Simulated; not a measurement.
# BiNd, PBE: a self-consistent calculation at fixed positions

Program: an electronic-structure code (development build), plane waves with its own PAW datasets. The cell is a known structure type with other elements put in, then strained and with its atoms displaced. It was generated, and needn't be a real material.

## Input

Lengths are in Å, energies in eV and positions fractional. Keys for the starting density, mixing and convergence are left out.

```yaml
crystal:
  lattice:
    - [3.926632, -0.015626, -0.013232]
    - [-0.015626, 3.961651, -0.015719]
    - [-0.010858, -0.012898, 3.252233]
  atoms:
    - { symbol: Bi, position: [0.507984, 0.509053, 0.51008] }
    - { symbol: Nd, position: [0.005835, 0.984725, 0.999072] }
kpoints:
  mp_grid: { grid: [5, 5, 6], shift: [0.0, 0.0, 0.0] }
magnetization:
  spin_polarized: false
scf:
  occupations: { method: fermi_dirac }
  lower_state_search: "off"
hamiltonian:
  pseudopotentials: { kind: paw }
  xc: pbe
basis:
  ecutwfc: 420
```

## Result

- Free energy: -19727.1258 eV per cell, -9863.5629 eV per atom (its zero depends on the PAW datasets)
- Energy extrapolated to zero smearing: -19726.8441 eV per cell
- Valence electrons: 29
- k-points at the start of the run: 76
- Spin: not polarised

Electrons near each atom are the smooth valence density's integral over a sphere (radii in Å: Bi 1.40, Nd 1.40). The spheres may overlap, only waves up to 11 Å⁻¹ are summed, and the values aren't ionic charges.

| Atom | Electrons |
|---|---|
| Bi 1 | 13.10 |
| Nd 2 | 11.73 |

Long-wave Fourier components of the smooth valence density, as its integral over the cell times exp(-iG·r), in electrons:

| h k l | d, Å | Re | Im |
|---|---|---|---|
| 0 1 0 | 3.962 | -1.39 | 1.44 |
| 1 0 0 | 3.926 | -1.36 | 0.19 |
| 0 0 1 | 3.252 | -1.48 | 0.60 |
| 1 -1 0 | 2.800 | 13.2 | -0.75 |
| 1 1 0 | 2.778 | 13.1 | -0.41 |
| 0 1 -1 | 2.523 | 11.4 | 0.50 |
| 1 0 -1 | 2.513 | 11.4 | -0.13 |
| 0 1 1 | 2.504 | 11.2 | -0.25 |
| 1 0 1 | 2.496 | 11.2 | -0.86 |
| 1 1 -1 | 2.123 | -1.17 | 0.39 |
| 1 -1 1 | 2.123 | -1.19 | -0.18 |
| 1 -1 -1 | 2.121 | -1.19 | -0.83 |
| 1 1 1 | 2.101 | -1.09 | 1.02 |
| 0 2 0 | 1.981 | 7.21 | 0.12 |

This state isn't known to be the ground state.
